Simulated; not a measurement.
# LaRu, PBE with spin-orbit coupling: a self-consistent calculation at fixed positions

Program: an electronic-structure code (development build), plane waves with its own PAW datasets. The cell is a known structure type with other elements put in, then strained and with its atoms displaced. It was generated, and needn't be a real material.

## Input

Lengths are in Å, energies in eV and positions fractional. Keys for the starting density, mixing and convergence are left out.

```yaml
crystal:
  lattice:
    - [3.582614, -0.003165, -0.003516]
    - [-0.003165, 3.577806, -0.001904]
    - [-0.003516, -0.001904, 3.586049]
  atoms:
    - { symbol: La, position: [0.500758, 0.452604, 0.535868] }
    - { symbol: Ru, position: [0.022659, 0.051921, 0.002517] }
kpoints:
  mp_grid: { grid: [5, 5, 5], shift: [0.5, 0.5, 0.0] }
magnetization:
  noncollinear: true
  spin_orbit: true
scf:
  occupations: { method: fermi_dirac }
hamiltonian:
  pseudopotentials: { kind: paw_fr }
  xc: pbe
basis:
  ecutwfc: 420
```

## Result

- Free energy: -12135.5946 eV per cell, -6067.7973 eV per atom (its zero depends on the PAW datasets)
- Energy extrapolated to zero smearing: -12135.5684 eV per cell
- Valence electrons: 27
- k-points at the start of the run: 63
- Spin: spinor wavefunctions, with every site's spin moment under 0.01 μB

Electrons near each atom are the smooth valence density's integral over a sphere (radii in Å: La 1.40, Ru 1.40). The spheres may overlap, only waves up to 11 Å⁻¹ are summed, and the values aren't ionic charges.

| Atom | Electrons |
|---|---|
| La 1 | 8.42 |
| Ru 2 | 15.07 |

Long-wave Fourier components of the smooth valence density, as its integral over the cell times exp(-iG·r), in electrons:

| h k l | d, Å | Re | Im |
|---|---|---|---|
| 0 0 1 | 3.586 | 6.05 | 1.02 |
| 1 0 0 | 3.583 | 5.82 | -1.58 |
| 0 1 0 | 3.578 | 5.55 | -5.17 |
| 1 0 -1 | 2.537 | 10.8 | -0.41 |
| 0 1 -1 | 2.534 | 10.2 | -1.07 |
| 1 -1 0 | 2.534 | 10.7 | 0.65 |
| 1 0 1 | 2.532 | 10.8 | -1.92 |
| 0 1 1 | 2.531 | 10.5 | -2.52 |
| 1 1 0 | 2.529 | 9.93 | -2.86 |
| 1 -1 -1 | 2.070 | 4.35 | 1.34 |
| 1 1 -1 | 2.069 | 4.03 | -3.48 |
| 1 -1 1 | 2.069 | 4.58 | 1.85 |
| 1 1 1 | 2.065 | 3.75 | -2.94 |
| 0 0 2 | 1.793 | 5.39 | -0.50 |

This state isn't known to be the ground state.
